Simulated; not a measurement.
# O6Cu3LuBa2, a composed functional: a self-consistent calculation at fixed positions

Program: an electronic-structure code (development build), plane waves with its own PAW datasets. The cell is a slab in vacuum. It was generated, and needn't be a real material.

## Input

Lengths are in Å, energies in eV and positions fractional. Keys for the starting density, mixing and convergence are left out.

```yaml
crystal:
  lattice:
    - [3.962961, 0.0, 0.0]
    - [-0.05746, -12.14742, 0.0]
    - [0.0, 0.0, 12.379391]
  atoms:
    - { symbol: O, position: [0.004952, 0.157999, 0.236296] }
    - { symbol: O, position: [0.013207, 0.857395, 0.227793] }
    - { symbol: Cu, position: [0.987961, 0.364918, 0.234417] }
    - { symbol: Cu, position: [0.991698, 0.645665, 0.242393] }
    - { symbol: Lu, position: [0.492434, 0.505666, 0.081675] }
    - { symbol: Ba, position: [0.499431, 0.190636, 0.07534] }
    - { symbol: Ba, position: [0.479858, 0.797258, 0.088077] }
    - { symbol: Cu, position: [0.984475, 0.005235, 0.23447] }
    - { symbol: O, position: [0.018911, 0.391655, 0.08411] }
    - { symbol: O, position: [0.487762, 0.392811, 0.244265] }
    - { symbol: O, position: [0.982272, 0.629254, 0.088258] }
    - { symbol: O, position: [0.520305, 0.625558, 0.24072] }
kpoints:
  mp_grid: { grid: [5, 2, 1], shift: [0.5, 0.0, 0.0] }
magnetization:
  spin_polarized: false
scf:
  occupations: { method: cold, width: 0.0141 }
  lower_state_search: "off"
hamiltonian:
  pseudopotentials: { kind: paw }
  xc: { exchange: r2scan, correlation: pbe }
basis:
  ecutwfc: 500
```

## Result

- Free energy: -49971.5031 eV per cell, -4164.2919 eV per atom (its zero depends on the PAW datasets)
- Energy extrapolated to zero smearing: -49971.5034 eV per cell
- Valence electrons: 138
- k-points at the start of the run: 6
- Spin: not polarised

Electrons near each atom are the smooth valence density's integral over a sphere (radii in Å: O 0.95, Cu 1.40, Lu 1.40, Ba 1.40). The spheres may overlap, only waves up to 11 Å⁻¹ are summed, and the values aren't ionic charges.

| Atom | Electrons |
|---|---|
| O 1 | 5.55 |
| O 2 | 5.61 |
| Cu 3 | 18.58 |
| Cu 4 | 18.65 |
| Lu 5 | 22.70 |
| Ba 6 | 7.31 |
| Ba 7 | 7.37 |
| Cu 8 | 18.93 |
| O 9 | 5.64 |
| O 10 | 5.58 |
| O 11 | 5.65 |
| O 12 | 5.62 |

Long-wave Fourier components of the smooth valence density, as its integral over the cell times exp(-iG·r), in electrons:

| h k l | d, Å | Re | Im |
|---|---|---|---|
| 0 0 1 | 12.379 | 53.4 | -107 |
| 0 1 0 | 12.147 | -33.8 | 2.04 |
| 0 1 1 | 8.670 | -20.9 | 20.7 |
| 0 1 -1 | 8.670 | -24.5 | -19.2 |
| 0 0 2 | 6.190 | -50.4 | -54.4 |
| 0 2 0 | 6.074 | 20.0 | -2.99 |
| 0 1 2 | 5.515 | -5.10 | 20.4 |
| 0 1 -2 | 5.515 | -7.64 | -21.8 |
| 0 2 1 | 5.453 | 9.60 | -15.2 |
| 0 2 -1 | 5.453 | 12.8 | 12.8 |
| 0 2 2 | 4.335 | -1.40 | -12.8 |
| 0 2 -2 | 4.335 | -1.50 | 11.7 |
| 0 0 3 | 4.127 | -16.4 | 25.9 |
| 0 3 0 | 4.049 | 18.2 | -4.20 |

This state isn't known to be the ground state.
